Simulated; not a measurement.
# ReO6MgSr2, PBE +U: a self-consistent calculation at fixed positions

Program: an electronic-structure code (development build), plane waves with its own PAW datasets. The cell matches entry 1532707 of the Crystallography Open Database, at 1.047 times its volume per atom. It carries a charge of +1 e.

## Input

Lengths are in Å, energies in eV and positions fractional. Keys for the starting density, mixing and convergence are left out.

```yaml
crystal:
  lattice:
    - [0.0, 5.65689, 0.0]
    - [5.65689, 0.0, 0.0]
    - [2.828445, 2.828445, -4.022821]
  atoms:
    - { symbol: Re, position: [0.0, 0.0, 0.0], spin: 2.0 }
    - { symbol: O, position: [0.2466, 0.2466, 0.0] }
    - { symbol: O, position: [0.2466, 0.7534, 0.0] }
    - { symbol: O, position: [0.7534, 0.7534, 0.0] }
    - { symbol: O, position: [0.7534, 0.2466, 0.0] }
    - { symbol: Mg, position: [0.5, 0.5, 0.0] }
    - { symbol: O, position: [0.2471, 0.2471, 0.5058] }
    - { symbol: O, position: [0.7529, 0.7529, 0.4942] }
    - { symbol: Sr, position: [0.75, 0.25, 0.5] }
    - { symbol: Sr, position: [0.25, 0.75, 0.5] }
kpoints:
  mp_grid: { grid: [4, 4, 5], shift: [0.5, 0.5, 0.5] }
magnetization:
  spin_polarized: true
scf:
  occupations: { method: fermi_dirac, width: 0.0977 }
hamiltonian:
  pseudopotentials: { kind: paw }
  xc: pbe
  hubbard:
    sites: [{ species: Re, l: d, u_eff: 2.94 }]
    projectors: all-electron-ortho-atomic
total_charge: 1
basis:
  ecutwfc: 420
```

## Result

- Free energy: -23301.3638 eV per cell, -2330.1364 eV per atom (its zero depends on the PAW datasets)
- Energy extrapolated to zero smearing: -23301.3635 eV per cell
- Valence electrons: 80
- k-points at the start of the run: 26
- Spin: collinear, with every site's spin moment under 0.01 μB

Electrons near each atom are the smooth valence density's integral over a sphere (radii in Å: Re 1.40, O 0.95, Mg 1.40, Sr 1.40). The spheres may overlap, only waves up to 11 Å⁻¹ are summed, and the values aren't ionic charges.

| Atom | Electrons |
|---|---|
| Re 1 | 14.01 |
| O 2 | 5.66 |
| O 3 | 5.66 |
| O 4 | 5.66 |
| O 5 | 5.66 |
| Mg 6 | 9.88 |
| O 7 | 5.65 |
| O 8 | 5.65 |
| Sr 9 | 7.95 |
| Sr 10 | 7.95 |

Eigenvalues of the Hubbard occupation matrices (spin up; spin down):

- Re 1 5d: 0.45 0.45 0.47 0.47 0.47; 0.45 0.45 0.47 0.47 0.47

Long-wave Fourier components of the smooth valence density, as the integral over the cell of the density times exp(-iG·r), in electrons:

| h k l | d, Å | Re | Im |
|---|---|---|---|
| 0 1 0 | 4.628 | 3.33 | 0.00 |
| 0 1 1 | 4.628 | 3.33 | 0.00 |
| 1 0 0 | 4.628 | 3.33 | 0.00 |
| 1 0 1 | 4.628 | 3.33 | 0.00 |
| 0 0 1 | 4.023 | 16.1 | 0.00 |
| 1 1 1 | 4.000 | 16.1 | 0.00 |
| 1 -1 0 | 4.000 | 16.1 | 0.00 |
| 1 1 0 | 2.837 | 14.4 | 0.00 |
| 1 1 2 | 2.837 | 14.4 | 0.00 |
| 1 -1 1 | 2.837 | 14.4 | 0.00 |
| 1 -1 -1 | 2.837 | 14.4 | 0.00 |
| 0 2 1 | 2.828 | 14.3 | 0.00 |
| 2 0 1 | 2.828 | 14.3 | 0.00 |
| 0 1 2 | 2.423 | -0.43 | 0.00 |

This state isn't known to be the ground state.
